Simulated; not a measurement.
# Na4TlP2, a composed functional: a self-consistent calculation at fixed positions

Program: an electronic-structure code (development build), plane waves with its own PAW datasets. The cell is a known structure type with other elements put in, at an estimated volume, with no exact symmetry. It was generated, and needn't be a real material.

## Input

Lengths are in Å, energies in eV and positions fractional. Keys for the starting density, mixing and convergence are left out.

```yaml
crystal:
  lattice:
    - [5.03793253, -0.00075793, -0.00086362]
    - [-2.51962203, 4.36437667, 8.254e-05]
    - [-0.00102467, -2.9100119, 8.53654434]
  atoms:
    - { symbol: Na, position: [0.220286, 0.450113, 0.619733] }
    - { symbol: Na, position: [0.769003, 0.629613, 0.40763] }
    - { symbol: Tl, position: [0.948585, 0.004469, 0.987057] }
    - { symbol: P, position: [0.116777, 0.244431, 0.296732] }
    - { symbol: P, position: [0.879384, 0.816012, 0.753601] }
    - { symbol: Na, position: [0.359647, 0.79918, 0.232008] }
    - { symbol: Na, position: [0.567659, 0.095526, 0.788742] }
kpoints:
  mp_grid: { grid: [4, 4, 2], shift: [0.0, 0.5, 0.5] }
magnetization:
  spin_polarized: false
scf:
  occupations: { method: fermi_dirac, width: 0.1043 }
  lower_state_search: "off"
hamiltonian:
  pseudopotentials: { kind: paw }
  xc: { exchange: { pbe: 0.57, rpw86: 0.43 }, correlation: lyp }
basis:
  ecutwfc: 420
```

## Result

- Free energy: -18953.5016 eV per cell, -2707.6431 eV per atom (its zero depends on the PAW datasets)
- Energy extrapolated to zero smearing: -18953.4532 eV per cell
- Valence electrons: 59
- k-points at the start of the run: 16
- Spin: not polarised

Electrons near each atom are the smooth valence density's integral over a sphere (radii in Å: Na 1.40, Tl 1.40, P 1.39). The spheres may overlap, only waves up to 11 Å⁻¹ are summed, and the values aren't ionic charges.

| Atom | Electrons |
|---|---|
| Na 1 | 8.31 |
| Na 2 | 8.29 |
| Tl 3 | 11.73 |
| P 4 | 4.36 |
| P 5 | 5.10 |
| Na 6 | 8.31 |
| Na 7 | 8.38 |

Long-wave Fourier components of the smooth valence density, as its integral over the cell times exp(-iG·r), in electrons:

| h k l | d, Å | Re | Im |
|---|---|---|---|
| 0 0 1 | 8.536 | 0.26 | 1.99 |
| 0 1 -1 | 4.302 | 10.8 | -5.99 |
| 1 -1 0 | 4.302 | 5.32 | 7.42 |
| 1 0 0 | 4.300 | 4.21 | 0.40 |
| 0 0 2 | 4.268 | -7.33 | 4.68 |
| 0 1 0 | 4.130 | 6.58 | 5.45 |
| 1 -1 1 | 4.130 | -0.44 | 1.13 |
| 1 0 -1 | 4.130 | 7.97 | 3.42 |
| 0 1 -2 | 3.606 | -0.60 | -7.57 |
| 1 -1 -1 | 3.606 | 1.69 | 2.44 |
| 1 0 1 | 3.605 | 0.08 | 1.77 |
| 1 0 -2 | 3.322 | 29.6 | 7.35 |
| 0 1 1 | 3.321 | 28.3 | 0.68 |
| 1 -1 2 | 3.321 | 29.3 | 2.59 |

This state isn't known to be the ground state.
